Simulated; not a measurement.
# Sb2Pb2Mg2, PBEsol: a self-consistent calculation at fixed positions

Program: an electronic-structure code (development build), plane waves with its own PAW datasets. The cell is a known structure type with other elements put in, at an estimated volume. It was generated, and needn't be a real material.

## Input

Lengths are in Å, energies in eV and positions fractional. Keys for the starting density, mixing and convergence are left out.

```yaml
crystal:
  lattice:
    - [4.639285, 0.0, 0.0]
    - [0.0, 4.639285, 0.0]
    - [0.0, 0.0, 7.231554]
  atoms:
    - { symbol: Sb, position: [0.25, 0.25, 0.7292] }
    - { symbol: Sb, position: [0.75, 0.75, 0.2708] }
    - { symbol: Pb, position: [0.75, 0.25, 0.0] }
    - { symbol: Pb, position: [0.25, 0.75, 0.0] }
    - { symbol: Mg, position: [0.25, 0.25, 0.333] }
    - { symbol: Mg, position: [0.75, 0.75, 0.667] }
kpoints:
  mp_grid: { grid: [4, 4, 3], shift: [0.0, 0.0, 0.0] }
magnetization:
  spin_polarized: false
scf:
  occupations: { method: cold, width: 0.0686 }
  lower_state_search: "off"
hamiltonian:
  pseudopotentials: { kind: paw }
  xc: pbesol
basis:
  ecutwfc: 420
```

## Result

- Free energy: -40149.3022 eV per cell, -6691.5504 eV per atom (its zero depends on the PAW datasets)
- Energy extrapolated to zero smearing: -40149.3016 eV per cell
- Valence electrons: 78
- k-points at the start of the run: 12
- Spin: not polarised

Electrons near each atom are the smooth valence density's integral over a sphere (radii in Å: Sb 1.40, Pb 1.40, Mg 1.40). The spheres may overlap, only waves up to 11 Å⁻¹ are summed, and the values aren't ionic charges.

| Atom | Electrons |
|---|---|
| Sb 1 | 13.18 |
| Sb 2 | 13.18 |
| Pb 3 | 12.13 |
| Pb 4 | 12.13 |
| Mg 5 | 8.77 |
| Mg 6 | 8.77 |

Long-wave Fourier components of the smooth valence density, as its integral over the cell times exp(-iG·r), in electrons:

| h k l | d, Å | Re | Im |
|---|---|---|---|
| 0 0 1 | 7.232 | 11.9 | 0.00 |
| 0 1 1 | 3.905 | 7.70 | 0.00 |
| 0 1 -1 | 3.905 | -7.70 | 0.00 |
| 1 0 1 | 3.905 | 7.70 | 0.00 |
| 1 0 -1 | 3.905 | -7.70 | 0.00 |
| 0 0 2 | 3.616 | -9.59 | 0.00 |
| 1 1 0 | 3.280 | -17.4 | 0.00 |
| 1 -1 0 | 3.280 | 17.4 | 0.00 |
| 1 1 1 | 2.987 | 24.1 | 0.00 |
| 1 1 -1 | 2.987 | 24.1 | 0.00 |
| 1 -1 1 | 2.987 | -24.1 | 0.00 |
| 1 -1 -1 | 2.987 | -24.1 | 0.00 |
| 0 1 2 | 2.852 | 7.48 | 0.00 |
| 0 1 -2 | 2.852 | -7.48 | 0.00 |

This state isn't known to be the ground state.
